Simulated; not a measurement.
# RhSn2, a composed functional: a self-consistent calculation at fixed positions

Program: an electronic-structure code (development build), plane waves with its own PAW datasets. The cell is a known structure type with other elements put in, at an estimated volume. It was generated, and needn't be a real material.

## Input

Lengths are in Å, energies in eV and positions fractional. Keys for the starting density, mixing and convergence are left out.

```yaml
crystal:
  lattice:
    - [0.0, 3.19872641, 3.19872641]
    - [3.19872641, 0.0, 3.19872641]
    - [3.19872641, 3.19872641, 0.0]
  atoms:
    - { symbol: Rh, position: [0.0, 0.0, 0.0] }
    - { symbol: Sn, position: [0.25, 0.25, 0.25] }
    - { symbol: Sn, position: [0.75, 0.75, 0.75] }
kpoints:
  mp_grid: { grid: [5, 5, 5], shift: [0.0, 0.0, 0.0] }
magnetization:
  spin_polarized: false
scf:
  occupations: { method: fermi_dirac }
  lower_state_search: "off"
hamiltonian:
  pseudopotentials: { kind: paw }
  xc: { exchange: { slater: 0.65, rpbe: 0.35 }, correlation: pbesol }
basis:
  ecutwfc: 420
```

## Result

- Free energy: -18113.3458 eV per cell, -6037.7819 eV per atom (its zero depends on the PAW datasets)
- Energy extrapolated to zero smearing: -18113.3320 eV per cell
- Valence electrons: 45
- k-points at the start of the run: 10
- Spin: not polarised

Electrons near each atom are the smooth valence density's integral over a sphere (radii in Å: Rh 1.40, Sn 1.40). The spheres may overlap, only waves up to 11 Å⁻¹ are summed, and the values aren't ionic charges.

| Atom | Electrons |
|---|---|
| Rh 1 | 16.38 |
| Sn 2 | 12.28 |
| Sn 3 | 12.28 |

Long-wave Fourier components of the smooth valence density, as the integral over the cell of the density times exp(-iG·r), in electrons:

| h k l | d, Å | Re | Im |
|---|---|---|---|
| 0 1 0 | 3.694 | 12.5 | 0.00 |
| 1 0 0 | 3.694 | 12.5 | 0.00 |
| 0 0 1 | 3.694 | 12.5 | 0.00 |
| 1 1 1 | 3.694 | 12.5 | 0.00 |
| 0 1 1 | 3.199 | -5.83 | 0.00 |
| 1 0 1 | 3.199 | -5.83 | 0.00 |
| 1 1 0 | 3.199 | -5.83 | 0.00 |
| 1 -1 0 | 2.262 | 20.0 | 0.00 |
| 0 1 -1 | 2.262 | 20.0 | 0.00 |
| 1 0 -1 | 2.262 | 20.0 | 0.00 |
| 1 1 2 | 2.262 | 20.0 | 0.00 |
| 1 2 1 | 2.262 | 20.0 | 0.00 |
| 2 1 1 | 2.262 | 20.0 | 0.00 |
| 0 2 1 | 1.929 | 6.20 | 0.00 |

This state isn't known to be the ground state.
